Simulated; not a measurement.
# Se2F2Y2, r2SCAN: a self-consistent calculation at fixed positions

Program: an electronic-structure code (development build), plane waves with its own PAW datasets. The cell is a known structure type with other elements put in, at an estimated volume. It was generated, and needn't be a real material.

## Input

Lengths are in Å, energies in eV and positions fractional. Keys for the starting density, mixing and convergence are left out.

```yaml
crystal:
  lattice:
    - [3.838454, 0.0, 0.0]
    - [0.0, 3.838454, 0.0]
    - [0.0, 0.0, 6.868564]
  atoms:
    - { symbol: Se, position: [0.25, 0.25, 0.645] }
    - { symbol: Se, position: [0.75, 0.75, 0.355] }
    - { symbol: F, position: [0.75, 0.25, 0.0] }
    - { symbol: F, position: [0.25, 0.75, 0.0] }
    - { symbol: "Y", position: [0.25, 0.25, 0.2295] }
    - { symbol: "Y", position: [0.75, 0.75, 0.7705] }
kpoints:
  mp_grid: { grid: [5, 5, 3], shift: [0.0, 0.0, 0.5] }
magnetization:
  spin_polarized: false
scf:
  occupations: { method: cold, width: 0.2138 }
  lower_state_search: "off"
hamiltonian:
  pseudopotentials: { kind: paw }
  xc: r2scan
basis:
  ecutwfc: 500
```

## Result

- Free energy: -20308.3738 eV per cell, -3384.7290 eV per atom (its zero depends on the PAW datasets)
- Energy extrapolated to zero smearing: -20308.3738 eV per cell
- Valence electrons: 68
- k-points at the start of the run: 12
- Spin: not polarised

Electrons near each atom are the smooth valence density's integral over a sphere (radii in Å: Se 1.40, F 0.96, Y 1.40). The spheres may overlap, only waves up to 11 Å⁻¹ are summed, and the values aren't ionic charges.

| Atom | Electrons |
|---|---|
| Se 1 | 15.33 |
| Se 2 | 15.33 |
| F 3 | 6.76 |
| F 4 | 6.76 |
| Y 5 | 8.77 |
| Y 6 | 8.77 |

Long-wave Fourier components of the smooth valence density, as the integral over the cell of the density times exp(-iG·r), in electrons:

| h k l | d, Å | Re | Im |
|---|---|---|---|
| 0 0 1 | 6.869 | -2.43 | 0.00 |
| 0 0 2 | 3.434 | -5.93 | 0.00 |
| 0 1 1 | 3.351 | 7.00 | 0.00 |
| 0 1 -1 | 3.351 | -7.00 | 0.00 |
| 1 0 1 | 3.351 | 7.00 | 0.00 |
| 1 0 -1 | 3.351 | -7.00 | 0.00 |
| 1 1 0 | 2.714 | -19.3 | 0.00 |
| 1 -1 0 | 2.714 | 19.3 | 0.00 |
| 0 1 2 | 2.559 | -21.1 | 0.00 |
| 0 1 -2 | 2.559 | 21.1 | 0.00 |
| 1 0 2 | 2.559 | -21.1 | 0.00 |
| 1 0 -2 | 2.559 | 21.1 | 0.00 |
| 1 1 1 | 2.524 | 20.7 | 0.00 |
| 1 1 -1 | 2.524 | 20.7 | 0.00 |

This state isn't known to be the ground state.
